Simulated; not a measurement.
# IrSi3La, PBE: a self-consistent calculation at fixed positions

Program: an electronic-structure code (development build), plane waves with its own PAW datasets. The cell is strained, with displaced atoms. It was generated, and needn't be a real material.

## Input

Lengths are in Å, energies in eV and positions fractional. Keys for the starting density, mixing and convergence are left out.

```yaml
crystal:
  lattice:
    - [-0.029303, 4.136905, 0.014271]
    - [4.133994, -0.029303, 0.005175]
    - [2.046401, 2.037407, -4.746871]
  atoms:
    - { symbol: Ir, position: [0.982465, 0.057829, 0.993853] }
    - { symbol: Si, position: [0.753343, 0.764763, 0.480608] }
    - { symbol: Si, position: [0.649963, 0.169717, 0.756921] }
    - { symbol: Si, position: [0.120862, 0.552416, 0.80438] }
    - { symbol: La, position: [0.336131, 0.323057, 0.309288] }
kpoints:
  mp_grid: { grid: [5, 5, 4], shift: [0.0, 0.0, 0.5] }
magnetization:
  spin_polarized: false
scf:
  occupations: { method: fermi_dirac, width: 0.1056 }
  lower_state_search: "off"
hamiltonian:
  pseudopotentials: { kind: paw }
  xc: pbe
basis:
  ecutwfc: 420
```

## Result

- Free energy: -20093.5895 eV per cell, -4018.7179 eV per atom (its zero depends on the PAW datasets)
- Energy extrapolated to zero smearing: -20093.5632 eV per cell
- Valence electrons: 40
- k-points at the start of the run: 50
- Spin: not polarised

Electrons near each atom are the smooth valence density's integral over a sphere (radii in Å: Ir 1.40, Si 1.40, La 1.40). The spheres may overlap, only waves up to 11 Å⁻¹ are summed, and the values aren't ionic charges.

| Atom | Electrons |
|---|---|
| Ir 1 | 16.91 |
| Si 2 | 3.88 |
| Si 3 | 4.10 |
| Si 4 | 4.91 |
| La 5 | 8.42 |

Long-wave Fourier components of the smooth valence density, as its integral over the cell times exp(-iG·r), in electrons:

| h k l | d, Å | Re | Im |
|---|---|---|---|
| 0 0 1 | 4.756 | 9.49 | -1.69 |
| 1 0 0 | 3.803 | 9.46 | -1.48 |
| 0 1 0 | 3.795 | 8.15 | -8.66 |
| 0 1 1 | 3.788 | 8.22 | -2.18 |
| 1 0 1 | 3.784 | 8.81 | 4.32 |
| 1 -1 0 | 2.945 | 11.6 | 4.65 |
| 1 1 1 | 2.903 | 12.3 | -1.00 |
| 1 0 -1 | 2.525 | 11.1 | -0.69 |
| 0 1 -1 | 2.519 | 9.63 | -3.84 |
| 0 1 2 | 2.513 | 10.4 | -0.71 |
| 1 0 2 | 2.508 | 10.7 | 3.02 |
| 1 -1 -1 | 2.507 | 5.96 | 7.27 |
| 1 -1 1 | 2.500 | 4.88 | 0.64 |
| 1 1 0 | 2.486 | 5.75 | 1.13 |

This state isn't known to be the ground state.
